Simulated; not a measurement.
# B11Tm7, a composed functional: a self-consistent calculation at fixed positions

Program: an electronic-structure code (development build), plane waves with its own PAW datasets. The system is an isolated atom, molecule or cluster in a periodic box.

## Input

Lengths are in Å, energies in eV and positions fractional. Keys for the starting density, mixing and convergence are left out.

```yaml
crystal:
  lattice:
    - [16.553983, 0.0, 0.0]
    - [0.0, 16.669288, 0.0]
    - [0.0, 0.0, 16.60221]
  atoms:
    - { symbol: B, position: [0.635689383, 0.303747764, 0.461468911] }
    - { symbol: Tm, position: [0.694136505, 0.441609046, 0.469032647] }
    - { symbol: Tm, position: [0.574468084, 0.370632152, 0.582381827] }
    - { symbol: B, position: [0.428303493, 0.304520847, 0.598270061] }
    - { symbol: B, position: [0.593257552, 0.471645177, 0.695025007] }
    - { symbol: Tm, position: [0.537697002, 0.397082872, 0.3873055] }
    - { symbol: Tm, position: [0.401677238, 0.434886216, 0.518482831] }
    - { symbol: B, position: [0.391673994, 0.334233586, 0.411996379] }
    - { symbol: B, position: [0.553368959, 0.498162918, 0.496736998] }
    - { symbol: B, position: [0.505808935, 0.525747088, 0.304974993] }
    - { symbol: B, position: [0.638764301, 0.520695364, 0.589056281] }
    - { symbol: Tm, position: [0.614395893, 0.645839856, 0.509434266] }
    - { symbol: B, position: [0.59806857, 0.543269229, 0.396619989] }
    - { symbol: Tm, position: [0.49401701, 0.573356033, 0.627886198] }
    - { symbol: B, position: [0.350792201, 0.505232926, 0.650870627] }
    - { symbol: Tm, position: [0.454409937, 0.593867872, 0.429556736] }
    - { symbol: B, position: [0.305863495, 0.529139879, 0.448696065] }
    - { symbol: B, position: [0.46631137, 0.696252236, 0.545384389] }
kpoints:
  mp_grid: { grid: [1, 1, 1], shift: [0.0, 0.0, 0.0] }
magnetization:
  spin_polarized: false
scf:
  occupations: { method: fermi_dirac, width: 0.0399 }
  lower_state_search: standard
hamiltonian:
  pseudopotentials: { kind: paw }
  xc: { exchange: r2scan, correlation: pbesol }
basis:
  ecutwfc: 500
```

## Result

- Free energy: -92223.7124 eV per cell, -5123.5396 eV per atom (its zero depends on the PAW datasets)
- Energy extrapolated to zero smearing: -92223.5566 eV per cell
- Valence electrons: 194
- k-points at the start of the run: 1
- Spin: not polarised

Electrons near each atom are the smooth valence density's integral over a sphere (radii in Å: B 1.15, Tm 1.40). The spheres may overlap, only waves up to 11 Å⁻¹ are summed, and the values aren't ionic charges.

| Atom | Electrons |
|---|---|
| B 1 | 2.31 |
| Tm 2 | 21.01 |
| Tm 3 | 21.00 |
| B 4 | 2.05 |
| B 5 | 2.22 |
| Tm 6 | 21.00 |
| Tm 7 | 21.07 |
| B 8 | 2.11 |
| B 9 | 2.85 |
| B 10 | 2.19 |
| B 11 | 2.56 |
| Tm 12 | 20.97 |
| B 13 | 2.57 |
| Tm 14 | 20.96 |
| B 15 | 2.05 |
| Tm 16 | 21.01 |
| B 17 | 2.08 |
| B 18 | 2.26 |

Long-wave Fourier components of the smooth valence density, as its integral over the cell times exp(-iG·r), in electrons:

| h k l | d, Å | Re | Im |
|---|---|---|---|
| 0 1 0 | 16.669 | -153 | -10.3 |
| 0 0 1 | 16.602 | -165 | 4.20 |
| 1 0 0 | 16.554 | -155 | 30.9 |
| 0 1 1 | 11.763 | 125 | 5.55 |
| 0 1 -1 | 11.763 | 133 | 10.9 |
| 1 1 0 | 11.746 | 126 | -17.4 |
| 1 -1 0 | 11.746 | 116 | -27.0 |
| 1 0 1 | 11.722 | 130 | -33.1 |
| 1 0 -1 | 11.722 | 128 | -23.2 |
| 1 1 1 | 9.589 | -101 | 17.9 |
| 1 1 -1 | 9.589 | -105 | 15.3 |
| 1 -1 1 | 9.589 | -102 | 29.0 |
| 1 -1 -1 | 9.589 | -91.6 | 17.6 |
| 0 2 0 | 8.335 | 62.0 | 15.3 |

This state isn't known to be the ground state.
